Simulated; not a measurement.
# Ni2Cl4, LDA +U: a self-consistent calculation at fixed positions

Program: an electronic-structure code (development build), plane waves with its own PAW datasets. The cell matches entry 2310380 of the Crystallography Open Database, at 0.993 times its volume per atom.

## Input

Lengths are in Å, energies in eV and positions fractional. Keys for the starting density, mixing and convergence are left out.

```yaml
crystal:
  lattice:
    - [0.0, 2.00638835, 11.57385916]
    - [3.47515099, 0.0, 0.0]
    - [0.0, -2.00637837, 5.78692958]
  atoms:
    - { symbol: Ni, position: [0.0, 0.0, 0.0] }
    - { symbol: Ni, position: [0.5, 0.5, 0.0] }
    - { symbol: Cl, position: [0.2551, 0.0, 0.2551] }
    - { symbol: Cl, position: [0.7551, 0.5, 0.2551] }
    - { symbol: Cl, position: [0.2449, 0.5, 0.7449] }
    - { symbol: Cl, position: [0.7449, 0.0, 0.7449] }
kpoints:
  mp_grid: { grid: [3, 5, 6], shift: [0.5, 0.0, 0.5] }
magnetization:
  spin_polarized: true
scf:
  occupations: { method: fermi_dirac, width: 0.067 }
hamiltonian:
  pseudopotentials: { kind: paw }
  xc: lda
  hubbard:
    projectors: all-electron-ortho-atomic
    sites: [{ species: Ni, l: d, u_eff: 5.34 }]
basis:
  ecutwfc: 420
```

## Result

- Free energy: -15723.6126 eV per cell, -2620.6021 eV per atom (its zero depends on the PAW datasets)
- Energy extrapolated to zero smearing: -15723.6126 eV per cell
- Valence electrons: 64
- k-points at the start of the run: 27
- Spin: collinear
- Total spin moment of the cell: about 4.0 μB

Electrons near each atom are the smooth valence density's integral over a sphere (radii in Å: Ni 1.38, Cl 1.28). The spheres may overlap, only waves up to 11 Å⁻¹ are summed, and the values aren't ionic charges. The spin moments are the program's own, from other spheres that don't overlap.

| Atom | Electrons | Spin moment, μB |
|---|---|---|
| Ni 1 | 17.27 | 1.59 |
| Ni 2 | 17.27 | 1.59 |
| Cl 3 | 6.21 | 0.16 |
| Cl 4 | 6.21 | 0.16 |
| Cl 5 | 6.21 | 0.16 |
| Cl 6 | 6.21 | 0.16 |

Long-wave Fourier components of the smooth valence density, as its integral over the cell times exp(-iG·r), in electrons:

| h k l | d, Å | Re | Im |
|---|---|---|---|
| 2 0 1 | 5.787 | 34.9 | 0.00 |
| 0 0 1 | 2.965 | 26.3 | 0.00 |
| 1 1 0 | 2.965 | 26.3 | 0.00 |
| 1 -1 0 | 2.965 | 26.3 | 0.00 |
| 4 0 2 | 2.893 | 13.6 | 0.00 |
| 2 0 0 | 2.844 | 13.4 | 0.00 |
| 1 1 1 | 2.844 | 13.4 | 0.00 |
| 1 -1 1 | 2.844 | 13.4 | 0.00 |
| 2 0 2 | 2.473 | 34.1 | 0.00 |
| 3 1 1 | 2.473 | 34.1 | 0.00 |
| 3 -1 1 | 2.473 | 34.1 | 0.00 |
| 4 0 1 | 2.274 | 21.5 | 0.00 |
| 3 1 2 | 2.274 | 21.5 | 0.00 |
| 3 -1 2 | 2.274 | 21.5 | 0.00 |

This state isn't known to be the ground state.
